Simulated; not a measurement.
# Se4Ir2Ru, PBE: a self-consistent calculation at fixed positions

Program: an electronic-structure code (development build), plane waves with its own PAW datasets. The cell is a slab in vacuum. It was generated, and needn't be a real material.

## Input

Lengths are in Å, energies in eV and positions fractional. Keys for the starting density, mixing and convergence are left out.

```yaml
crystal:
  lattice:
    - [6.458601, 0.0, 0.0]
    - [2.909616, 5.62103, 0.0]
    - [0.0, 0.0, 20.38935365]
  atoms:
    - { symbol: Se, position: [0.072199, 0.624059, 0.54956111] }
    - { symbol: Se, position: [0.649846, 0.507278, 0.50833931] }
    - { symbol: Se, position: [0.216356, 0.038236, 0.46789801] }
    - { symbol: Se, position: [0.72579, 0.98315, 0.42361713] }
    - { symbol: Ir, position: [0.391228, 0.323152, 0.48382075] }
    - { symbol: Ir, position: [0.342082, 0.810652, 0.57638287] }
    - { symbol: Ru, position: [0.869053, 0.065964, 0.53135541] }
kpoints:
  mp_grid: { grid: [3, 3, 1], shift: [0.0, 0.0, 0.0] }
magnetization:
  spin_polarized: false
scf:
  occupations: { method: fermi_dirac }
hamiltonian:
  pseudopotentials: { kind: paw }
  xc: pbe
basis:
  ecutwfc: 420
```

## Result

- Free energy: -51621.1903 eV per cell, -7374.4558 eV per atom (its zero depends on the PAW datasets)
- Energy extrapolated to zero smearing: -51621.0490 eV per cell
- Valence electrons: 114
- k-points at the start of the run: 5
- Spin: not polarised

Electrons near each atom are the smooth valence density's integral over a sphere (radii in Å: Se 1.40, Ir 1.40, Ru 1.40). The spheres may overlap, only waves up to 11 Å⁻¹ are summed, and the values aren't ionic charges.

| Atom | Electrons |
|---|---|
| Se 1 | 15.01 |
| Se 2 | 15.06 |
| Se 3 | 14.92 |
| Se 4 | 14.83 |
| Ir 5 | 15.84 |
| Ir 6 | 15.74 |
| Ru 7 | 15.01 |

Long-wave Fourier components of the smooth valence density, as its integral over the cell times exp(-iG·r), in electrons:

| h k l | d, Å | Re | Im |
|---|---|---|---|
| 0 0 1 | 20.389 | -108 | 4.29 |
| 0 0 2 | 10.195 | 89.8 | -7.68 |
| 0 0 3 | 6.796 | -65.5 | 9.63 |
| 1 0 0 | 5.736 | -4.64 | -5.84 |
| 0 1 0 | 5.621 | 14.9 | 3.60 |
| 1 0 1 | 5.521 | 11.9 | 8.72 |
| 1 0 -1 | 5.521 | -3.41 | 2.38 |
| 1 1 0 | 5.461 | 16.5 | 8.77 |
| 0 1 1 | 5.419 | -21.9 | -9.10 |
| 0 1 -1 | 5.419 | -3.35 | 5.70 |
| 1 1 1 | 5.275 | -10.1 | -0.87 |
| 1 1 -1 | 5.275 | -21.5 | -15.0 |
| 0 0 4 | 5.097 | 40.0 | -10.0 |
| 1 0 2 | 4.999 | -15.5 | -11.1 |

This state isn't known to be the ground state.
